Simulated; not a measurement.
# Bi4MnS7, a composed functional: a self-consistent calculation at fixed positions

Program: an electronic-structure code (development build), plane waves with its own PAW datasets. The cell is a slab in vacuum. It was generated, and needn't be a real material.

## Input

Lengths are in Å, energies in eV and positions fractional. Keys for the starting density, mixing and convergence are left out.

```yaml
crystal:
  lattice:
    - [4.101516, 0.0, 0.0]
    - [0.287757, 12.028069, 0.0]
    - [0.0, 0.0, 17.748537]
  atoms:
    - { symbol: Bi, position: [0.943709, 0.915661, 0.032352] }
    - { symbol: Bi, position: [0.397126, 0.999279, 0.224324] }
    - { symbol: Bi, position: [0.912018, 0.604612, 0.175755] }
    - { symbol: Bi, position: [0.423297, 0.307401, 0.078548] }
    - { symbol: Mn, position: [0.415956, 0.394827, 0.310056] }
    - { symbol: S, position: [0.398103, 0.603873, 0.281847] }
    - { symbol: S, position: [0.411794, 0.191905, 0.333736] }
    - { symbol: S, position: [0.907897, 0.089738, 0.134061] }
    - { symbol: S, position: [0.420054, 0.815024, 0.121725] }
    - { symbol: S, position: [0.896235, 0.378103, 0.203958] }
    - { symbol: S, position: [0.394155, 0.535941, 0.056929] }
    - { symbol: S, position: [0.913281, 0.900901, 0.314947] }
kpoints:
  mp_grid: { grid: [5, 2, 1], shift: [0.5, 0.0, 0.0] }
magnetization:
  spin_polarized: false
scf:
  occupations: { method: fermi_dirac }
  lower_state_search: "off"
hamiltonian:
  pseudopotentials: { kind: paw }
  xc: { exchange: pbe, correlation: pbe }
basis:
  ecutwfc: 420
```

## Result

- Free energy: -59795.3725 eV per cell, -4982.9477 eV per atom (its zero depends on the PAW datasets)
- Energy extrapolated to zero smearing: -59795.0900 eV per cell
- Valence electrons: 117
- k-points at the start of the run: 6
- Spin: not polarised

Electrons near each atom are the smooth valence density's integral over a sphere (radii in Å: Bi 1.40, Mn 1.40, S 1.32). The spheres may overlap, only waves up to 11 Å⁻¹ are summed, and the values aren't ionic charges.

| Atom | Electrons |
|---|---|
| Bi 1 | 12.61 |
| Bi 2 | 12.59 |
| Bi 3 | 12.56 |
| Bi 4 | 12.55 |
| Mn 5 | 13.84 |
| S 6 | 5.14 |
| S 7 | 4.98 |
| S 8 | 5.17 |
| S 9 | 5.11 |
| S 10 | 5.06 |
| S 11 | 5.07 |
| S 12 | 5.01 |

Long-wave Fourier components of the smooth valence density, as its integral over the cell times exp(-iG·r), in electrons:

| h k l | d, Å | Re | Im |
|---|---|---|---|
| 0 0 1 | 17.748 | 39.4 | -83.6 |
| 0 1 0 | 12.028 | -1.74 | -5.28 |
| 0 1 1 | 9.957 | -0.23 | 10.5 |
| 0 1 -1 | 9.957 | 10.6 | -0.70 |
| 0 0 2 | 8.874 | -23.7 | -29.0 |
| 0 1 2 | 7.141 | 14.5 | 0.73 |
| 0 1 -2 | 7.141 | 2.15 | 4.41 |
| 0 2 0 | 6.014 | 18.1 | 18.4 |
| 0 0 3 | 5.916 | 9.14 | -2.70 |
| 0 2 1 | 5.696 | 11.6 | -7.91 |
| 0 2 -1 | 5.696 | -3.20 | 22.1 |
| 0 1 3 | 5.309 | -2.55 | -9.41 |
| 0 1 -3 | 5.309 | 5.24 | -7.35 |
| 0 2 2 | 4.979 | -17.5 | 6.43 |

This state isn't known to be the ground state.
